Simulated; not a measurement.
# F12V2Hf2, PBE: a self-consistent calculation at fixed positions

Program: an electronic-structure code (development build), plane waves with its own PAW datasets. The cell is a slab in vacuum. It was generated, and needn't be a real material.

## Input

Lengths are in Å, energies in eV and positions fractional. Keys for the starting density, mixing and convergence are left out.

```yaml
crystal:
  lattice:
    - [5.686924, 0.0, 0.0]
    - [2.826192, -4.916993, 0.0]
    - [0.0, 0.0, 16.423686]
  atoms:
    - { symbol: F, position: [0.37142, 0.875086, 0.104066] }
    - { symbol: F, position: [0.695932, 0.21174, 0.385555] }
    - { symbol: F, position: [0.056386, 0.549523, 0.246886] }
    - { symbol: F, position: [0.372162, 0.876338, 0.530678] }
    - { symbol: F, position: [0.87551, 0.37393, 0.103736] }
    - { symbol: F, position: [0.209171, 0.699251, 0.385011] }
    - { symbol: F, position: [0.535847, 0.047619, 0.246073] }
    - { symbol: F, position: [0.871922, 0.378228, 0.527975] }
    - { symbol: F, position: [0.539759, 0.538829, 0.245293] }
    - { symbol: F, position: [0.862618, 0.872024, 0.530135] }
    - { symbol: F, position: [0.880632, 0.871646, 0.100755] }
    - { symbol: F, position: [0.210183, 0.205527, 0.383753] }
    - { symbol: V, position: [0.708584, 0.709666, 0.177181] }
    - { symbol: V, position: [0.036966, 0.044922, 0.453756] }
    - { symbol: Hf, position: [0.036655, 0.048018, 0.035243] }
    - { symbol: Hf, position: [0.369685, 0.379945, 0.316993] }
kpoints:
  mp_grid: { grid: [4, 4, 1], shift: [0.0, 0.0, 0.0] }
magnetization:
  spin_polarized: false
scf:
  occupations: { method: fermi_dirac }
  lower_state_search: "off"
hamiltonian:
  pseudopotentials: { kind: paw }
  xc: pbe
basis:
  ecutwfc: 420
```

## Result

- Free energy: -46974.9701 eV per cell, -2935.9356 eV per atom (its zero depends on the PAW datasets)
- Energy extrapolated to zero smearing: -46974.6239 eV per cell
- Valence electrons: 162
- k-points at the start of the run: 10
- Spin: not polarised

Electrons near each atom are the smooth valence density's integral over a sphere (radii in Å: F 0.96, V 1.40, Hf 1.40). The spheres may overlap, only waves up to 11 Å⁻¹ are summed, and the values aren't ionic charges.

| Atom | Electrons |
|---|---|
| F 1 | 6.74 |
| F 2 | 6.78 |
| F 3 | 6.79 |
| F 4 | 6.53 |
| F 5 | 6.75 |
| F 6 | 6.79 |
| F 7 | 6.77 |
| F 8 | 6.54 |
| F 9 | 6.77 |
| F 10 | 6.52 |
| F 11 | 6.75 |
| F 12 | 6.77 |
| V 13 | 12.36 |
| V 14 | 12.09 |
| Hf 15 | 24.10 |
| Hf 16 | 24.79 |

Long-wave Fourier components of the smooth valence density, as its integral over the cell times exp(-iG·r), in electrons:

| h k l | d, Å | Re | Im |
|---|---|---|---|
| 0 0 1 | 16.424 | -11.3 | -86.9 |
| 0 0 2 | 8.212 | 15.2 | -3.43 |
| 0 0 3 | 5.475 | 6.74 | -17.2 |
| 1 0 0 | 4.931 | 17.2 | -9.21 |
| 0 1 0 | 4.917 | 16.2 | -9.17 |
| 1 1 0 | 4.915 | 18.3 | -4.66 |
| 1 0 1 | 4.722 | 5.50 | 23.5 |
| 1 0 -1 | 4.722 | 22.9 | -0.25 |
| 0 1 1 | 4.710 | 6.55 | 23.6 |
| 0 1 -1 | 4.710 | 21.0 | -2.05 |
| 1 1 1 | 4.709 | 16.9 | -15.2 |
| 1 1 -1 | 4.709 | -12.6 | -21.0 |
| 1 0 2 | 4.227 | 78.1 | -13.7 |
| 1 0 -2 | 4.227 | 18.7 | 18.4 |

This state isn't known to be the ground state.
